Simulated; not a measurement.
# DyBrGa2O4, PBE +U: a self-consistent calculation at fixed positions

Program: an electronic-structure code (development build), plane waves with its own PAW datasets. The cell is a known structure type with other elements put in, at an estimated volume. It was generated, and needn't be a real material.

## Input

Lengths are in Å, energies in eV and positions fractional. Keys for the starting density, mixing and convergence are left out.

```yaml
crystal:
  lattice:
    - [3.59376082, 0.0, 0.0]
    - [0.0, 3.59376082, 0.0]
    - [0.0, 0.0, 8.48613233]
  atoms:
    - { symbol: Dy, position: [0.0, 0.0, 0.0] }
    - { symbol: Br, position: [0.0, 0.0, 0.5] }
    - { symbol: Ga, position: [0.5, 0.5, 0.7277] }
    - { symbol: Ga, position: [0.5, 0.5, 0.2723] }
    - { symbol: O, position: [0.5, 0.0, 0.85] }
    - { symbol: O, position: [0.0, 0.5, 0.85] }
    - { symbol: O, position: [0.5, 0.0, 0.15] }
    - { symbol: O, position: [0.0, 0.5, 0.15] }
kpoints:
  mp_grid: { grid: [5, 5, 2], shift: [0.5, 0.5, 0.0] }
magnetization:
  spin_polarized: true
scf:
  occupations: { method: fermi_dirac }
hamiltonian:
  pseudopotentials: { kind: paw }
  xc: pbe
  hubbard:
    projectors: all-electron-ortho-atomic
    sites:
      - { species: Dy, l: f, u_eff: 4.72 }
      - { species: O, l: p, u_eff: 2.17 }
basis:
  ecutwfc: 420
```

## Result

- Free energy: -23222.1654 eV per cell, -2902.7707 eV per atom (its zero depends on the PAW datasets)
- Energy extrapolated to zero smearing: -23222.1291 eV per cell
- Valence electrons: 77
- k-points at the start of the run: 26 (the crystal's symmetry wasn't imposed)
- Spin: collinear
- Total spin moment of the cell: about 5.1 μB

Electrons near each atom are the smooth valence density's integral over a sphere (radii in Å: Dy 1.40, Br 1.40, Ga 1.40, O 0.95). The spheres may overlap, only waves up to 11 Å⁻¹ are summed, and the values aren't ionic charges. The spin moments are the program's own, from other spheres that don't overlap.

| Atom | Electrons | Spin moment, μB |
|---|---|---|
| Dy 1 | 18.26 | 5.02 |
| Br 2 | 6.06 | -0.01 |
| Ga 3 | 11.95 | -0.01 |
| Ga 4 | 11.95 | -0.01 |
| O 5 | 5.75 | 0.02 |
| O 6 | 5.75 | 0.02 |
| O 7 | 5.75 | 0.02 |
| O 8 | 5.75 | 0.02 |

Long-wave Fourier components of the smooth valence density, as its integral over the cell times exp(-iG·r), in electrons:

| h k l | d, Å | Re | Im |
|---|---|---|---|
| 0 0 1 | 8.486 | 22.7 | 0.00 |
| 0 0 2 | 4.243 | -6.90 | 0.00 |
| 0 1 0 | 3.594 | -1.50 | 0.00 |
| 1 0 0 | 3.594 | -1.50 | 0.00 |
| 0 1 1 | 3.309 | 12.7 | 0.00 |
| 0 1 -1 | 3.309 | 12.7 | 0.00 |
| 1 0 1 | 3.309 | 12.7 | 0.00 |
| 1 0 -1 | 3.309 | 12.7 | 0.00 |
| 0 0 3 | 2.829 | -0.23 | 0.00 |
| 0 1 2 | 2.742 | 30.5 | 0.00 |
| 0 1 -2 | 2.742 | 30.5 | 0.00 |
| 1 0 2 | 2.742 | 30.5 | 0.00 |
| 1 0 -2 | 2.742 | 30.5 | 0.00 |
| 1 1 0 | 2.541 | 13.1 | 0.00 |

This state isn't known to be the ground state. An open f shell has many self-consistent states, and a run often ends in a higher one.
